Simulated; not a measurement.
# O3LaV, r2SCAN: a self-consistent calculation at fixed positions

Program: an electronic-structure code (development build), plane waves with its own PAW datasets. The cell is strained, with displaced atoms. It was generated, and needn't be a real material.

## Input

Lengths are in Å, energies in eV and positions fractional. Keys for the starting density, mixing and convergence are left out.

```yaml
crystal:
  lattice:
    - [3.933701, 0.06591, -0.036845]
    - [0.06591, 4.10377, -0.002484]
    - [-0.036845, -0.002484, 3.99948]
  atoms:
    - { symbol: O, position: [0.509143, 0.492315, 0.021778] }
    - { symbol: O, position: [0.036617, 0.504959, 0.522384] }
    - { symbol: O, position: [0.491819, 0.996054, 0.497144] }
    - { symbol: La, position: [0.000612, 0.019296, 0.95316] }
    - { symbol: V, position: [0.48763, 0.504729, 0.477563] }
kpoints:
  mp_grid: { grid: [5, 5, 5], shift: [0.5, 0.5, 0.5] }
magnetization:
  spin_polarized: true
  magnetic_field: 23.12
scf:
  occupations: { method: gaussian, width: 0.0692 }
hamiltonian:
  pseudopotentials: { kind: paw }
  xc: r2scan
basis:
  ecutwfc: 500
```

## Result

- Free energy: -10895.1817 eV per cell, -2179.0363 eV per atom (its zero depends on the PAW datasets)
- Energy extrapolated to zero smearing: -10895.1800 eV per cell
- Valence electrons: 42
- k-points at the start of the run: 63
- Spin: collinear
- Total spin moment of the cell: about 2.0 μB

Electrons near each atom are the smooth valence density's integral over a sphere (radii in Å: O 0.95, La 1.40, V 1.40). The spheres may overlap, only waves up to 11 Å⁻¹ are summed, and the values aren't ionic charges. The spin moments are the program's own, from other spheres that don't overlap.

| Atom | Electrons | Spin moment, μB |
|---|---|---|
| O 1 | 5.75 | 0.00 |
| O 2 | 5.78 | -0.01 |
| O 3 | 5.71 | 0.04 |
| La 4 | 8.03 | 0.06 |
| V 5 | 13.25 | 1.30 |

Long-wave Fourier components of the smooth valence density, as the integral over the cell of the density times exp(-iG·r), in electrons:

| h k l | d, Å | Re | Im |
|---|---|---|---|
| 0 1 0 | 4.102 | -9.11 | -0.41 |
| 0 0 1 | 3.999 | -9.32 | 0.27 |
| 1 0 0 | 3.932 | -9.28 | -1.94 |
| 1 1 0 | 2.886 | 7.47 | 0.70 |
| 0 1 -1 | 2.865 | 6.86 | -3.24 |
| 0 1 1 | 2.862 | 7.10 | 0.98 |
| 1 0 -1 | 2.830 | 7.01 | -1.38 |
| 1 -1 0 | 2.793 | 6.99 | 1.55 |
| 1 0 1 | 2.778 | 7.02 | 5.44 |
| 1 1 -1 | 2.356 | 6.54 | -0.10 |
| 1 1 1 | 2.325 | 6.34 | -2.54 |
| 1 -1 -1 | 2.304 | 6.47 | -0.24 |
| 1 -1 1 | 2.276 | 6.06 | -2.69 |
| 0 2 0 | 2.051 | 16.7 | -0.45 |

This state isn't known to be the ground state.
